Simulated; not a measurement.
# Ce2Ge4Cr4C2, PBE: a self-consistent calculation at fixed positions

Program: an electronic-structure code (development build), plane waves with its own PAW datasets. The cell is a slab in vacuum. It was generated, and needn't be a real material.

## Input

Lengths are in Å, energies in eV and positions fractional. Keys for the starting density, mixing and convergence are left out.

```yaml
crystal:
  lattice:
    - [4.011218, 0.0, 0.0]
    - [0.17456, 5.31934, 0.0]
    - [0.0, 0.0, 20.506239]
  atoms:
    - { symbol: Ce, position: [0.96674, 0.97635, 0.149682] }
    - { symbol: Ce, position: [0.908209, 0.949146, 0.333666] }
    - { symbol: Ge, position: [0.474691, 0.268976, 0.045994] }
    - { symbol: Ge, position: [0.438901, 0.161218, 0.240978] }
    - { symbol: Ge, position: [0.510047, 0.782856, 0.042524] }
    - { symbol: Ge, position: [0.469648, 0.738498, 0.245727] }
    - { symbol: Cr, position: [0.435616, 0.434399, 0.137041] }
    - { symbol: Cr, position: [0.457404, 0.370686, 0.334976] }
    - { symbol: Cr, position: [0.983708, 0.466973, 0.051426] }
    - { symbol: Cr, position: [0.985212, 0.424529, 0.241628] }
    - { symbol: C, position: [0.021064, 0.515543, 0.146945] }
    - { symbol: C, position: [0.885373, 0.418568, 0.328275] }
kpoints:
  mp_grid: { grid: [5, 4, 1], shift: [0.0, 0.0, 0.0] }
magnetization:
  spin_polarized: false
scf:
  occupations: { method: fermi_dirac }
  lower_state_search: "off"
hamiltonian:
  pseudopotentials: { kind: paw }
  xc: pbe
basis:
  ecutwfc: 420
```

## Result

- Free energy: -44338.9715 eV per cell, -3694.9143 eV per atom (its zero depends on the PAW datasets)
- Energy extrapolated to zero smearing: -44338.7029 eV per cell
- Valence electrons: 144
- k-points at the start of the run: 11
- Spin: not polarised

Electrons near each atom are the smooth valence density's integral over a sphere (radii in Å: Ce 1.40, Ge 1.40, Cr 1.40, C 1.06). The spheres may overlap, only waves up to 11 Å⁻¹ are summed, and the values aren't ionic charges.

| Atom | Electrons |
|---|---|
| Ce 1 | 9.47 |
| Ce 2 | 9.48 |
| Ge 3 | 13.70 |
| Ge 4 | 13.79 |
| Ge 5 | 12.94 |
| Ge 6 | 13.36 |
| Cr 7 | 14.50 |
| Cr 8 | 14.06 |
| Cr 9 | 13.87 |
| Cr 10 | 14.30 |
| C 11 | 4.09 |
| C 12 | 4.05 |

Long-wave Fourier components of the smooth valence density, as its integral over the cell times exp(-iG·r), in electrons:

| h k l | d, Å | Re | Im |
|---|---|---|---|
| 0 0 1 | 20.506 | 45.3 | -102 |
| 0 0 2 | 10.253 | -27.1 | -28.9 |
| 0 0 3 | 6.835 | 22.0 | -2.59 |
| 0 1 0 | 5.319 | -25.3 | -17.6 |
| 0 1 1 | 5.149 | -26.9 | 14.6 |
| 0 1 -1 | 5.149 | 1.00 | -17.0 |
| 0 0 4 | 5.127 | 16.4 | -37.2 |
| 0 1 2 | 4.722 | -0.98 | 16.0 |
| 0 1 -2 | 4.722 | -1.89 | -4.51 |
| 0 1 3 | 4.198 | -4.88 | 3.88 |
| 0 1 -3 | 4.198 | -2.09 | -12.4 |
| 0 0 5 | 4.101 | -4.52 | -27.3 |
| 1 0 0 | 4.009 | -24.7 | -5.76 |
| 1 0 1 | 3.935 | -15.8 | 11.3 |

This state isn't known to be the ground state.
